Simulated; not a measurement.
# La2Co2SnC, r2SCAN: a self-consistent calculation at fixed positions

Program: an electronic-structure code (development build), plane waves with its own PAW datasets. The cell is a known structure type with other elements put in, at an estimated volume. It was generated, and needn't be a real material.

## Input

Lengths are in Å, energies in eV and positions fractional. Keys for the starting density, mixing and convergence are left out.

```yaml
crystal:
  lattice:
    - [-2.140638, 3.129073, 4.651069]
    - [4.281275, 0.0, 0.0]
    - [2.140638, 3.129073, -4.651069]
  atoms:
    - { symbol: La, position: [0.18923, 0.68923, 0.81077] }
    - { symbol: La, position: [0.81077, 0.31077, 0.18923] }
    - { symbol: Co, position: [0.29332, 0.0, 0.29332] }
    - { symbol: Co, position: [0.70668, 0.0, 0.70668] }
    - { symbol: Sn, position: [0.5, 0.5, 0.5] }
    - { symbol: C, position: [0.0, 0.0, 0.0] }
kpoints:
  mp_grid: { grid: [4, 5, 4], shift: [0.0, 0.0, 0.0] }
magnetization:
  spin_polarized: false
scf:
  occupations: { method: tetrahedron }
  lower_state_search: "off"
hamiltonian:
  pseudopotentials: { kind: paw }
  xc: r2scan
basis:
  ecutwfc: 500
```

## Result

- Free energy: -29084.6586 eV per cell, -4847.4431 eV per atom (its zero depends on the PAW datasets)
- Valence electrons: 74
- k-points at the start of the run: 27
- Spin: not polarised

Electrons near each atom are the smooth valence density's integral over a sphere (radii in Å: La 1.40, Co 1.39, Sn 1.40, C 1.06). The spheres may overlap, only waves up to 11 Å⁻¹ are summed, and the values aren't ionic charges.

| Atom | Electrons |
|---|---|
| La 1 | 8.17 |
| La 2 | 8.17 |
| Co 3 | 17.14 |
| Co 4 | 17.14 |
| Sn 5 | 12.58 |
| C 6 | 3.82 |

Long-wave Fourier components of the smooth valence density, as its integral over the cell times exp(-iG·r), in electrons:

| h k l | d, Å | Re | Im |
|---|---|---|---|
| 0 0 1 | 5.192 | -10.7 | 0.00 |
| 1 0 0 | 5.192 | -10.7 | 0.00 |
| 1 0 -1 | 4.651 | 34.2 | 0.00 |
| 1 -1 -1 | 3.889 | 17.1 | 0.00 |
| 0 1 0 | 3.889 | 17.1 | 0.00 |
| 0 1 1 | 3.534 | -5.42 | 0.00 |
| 1 -1 0 | 3.534 | -5.42 | 0.00 |
| 1 0 1 | 3.129 | -2.60 | 0.00 |
| 1 -1 -2 | 2.814 | 8.48 | 0.00 |
| 2 -1 -1 | 2.814 | 8.48 | 0.00 |
| 0 1 -1 | 2.814 | 8.48 | 0.00 |
| 1 1 0 | 2.814 | 8.48 | 0.00 |
| 1 0 -2 | 2.778 | -18.2 | 0.00 |
| 2 0 -1 | 2.778 | -18.2 | 0.00 |

This state isn't known to be the ground state.
